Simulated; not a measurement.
# InKRb2F6, r2SCAN: a self-consistent calculation at fixed positions

Program: an electronic-structure code (development build), plane waves with its own PAW datasets. The cell is strained, with displaced atoms. It was generated, and needn't be a real material.

## Input

Lengths are in Å, energies in eV and positions fractional. Keys for the starting density, mixing and convergence are left out.

```yaml
crystal:
  lattice:
    - [-0.062387, 6.541702, 0.041346]
    - [6.394135, -0.062387, 0.047435]
    - [3.132259, 3.210358, -4.515772]
  atoms:
    - { symbol: In, position: [0.938466, 0.971337, 0.024322] }
    - { symbol: K, position: [0.526397, 0.550517, 0.971094] }
    - { symbol: Rb, position: [0.728621, 0.289807, 0.471769] }
    - { symbol: Rb, position: [0.283041, 0.739874, 0.485085] }
    - { symbol: F, position: [0.265379, 0.793765, 0.954905] }
    - { symbol: F, position: [0.769244, 0.756072, 0.026255] }
    - { symbol: F, position: [0.768382, 0.208496, 0.959607] }
    - { symbol: F, position: [0.223464, 0.293967, 0.953091] }
    - { symbol: F, position: [0.176704, 0.222942, 0.60252] }
    - { symbol: F, position: [0.783219, 0.786635, 0.42919] }
kpoints:
  mp_grid: { grid: [4, 4, 4], shift: [0.0, 0.0, 0.0] }
magnetization:
  spin_polarized: false
scf:
  occupations: { method: cold, width: 0.0242 }
  lower_state_search: "off"
hamiltonian:
  pseudopotentials: { kind: paw }
  xc: r2scan
basis:
  ecutwfc: 500
```

## Result

- Free energy: -18578.1212 eV per cell, -1857.8121 eV per atom (its zero depends on the PAW datasets)
- Energy extrapolated to zero smearing: -18578.1212 eV per cell
- Valence electrons: 82
- k-points at the start of the run: 36
- Spin: not polarised

Electrons near each atom are the smooth valence density's integral over a sphere (radii in Å: In 1.40, K 1.40, Rb 1.40, F 0.96). The spheres may overlap, only waves up to 11 Å⁻¹ are summed, and the values aren't ionic charges.

| Atom | Electrons |
|---|---|
| In 1 | 12.70 |
| K 2 | 7.95 |
| Rb 3 | 7.44 |
| Rb 4 | 7.45 |
| F 5 | 6.71 |
| F 6 | 6.92 |
| F 7 | 6.80 |
| F 8 | 6.69 |
| F 9 | 6.77 |
| F 10 | 6.81 |

Long-wave Fourier components of the smooth valence density, as the integral over the cell of the density times exp(-iG·r), in electrons:

| h k l | d, Å | Re | Im |
|---|---|---|---|
| 1 0 0 | 5.348 | 6.58 | 5.46 |
| 1 0 1 | 5.282 | 13.6 | 2.95 |
| 0 1 0 | 5.272 | 5.83 | 4.25 |
| 0 1 1 | 5.198 | 13.8 | 1.41 |
| 1 -1 0 | 4.617 | 17.1 | 7.85 |
| 0 0 1 | 4.559 | 18.2 | 3.49 |
| 1 1 1 | 4.528 | 15.9 | 4.58 |
| 2 0 1 | 3.270 | 10.2 | 4.31 |
| 1 -1 1 | 3.247 | 9.84 | 3.85 |
| 1 1 0 | 3.245 | 10.3 | -0.16 |
| 1 -1 -1 | 3.241 | 14.0 | 5.01 |
| 0 2 1 | 3.196 | 11.6 | -2.64 |
| 1 1 2 | 3.182 | 12.1 | 8.31 |
| 2 -1 0 | 2.797 | 10.6 | 6.98 |

This state isn't known to be the ground state.
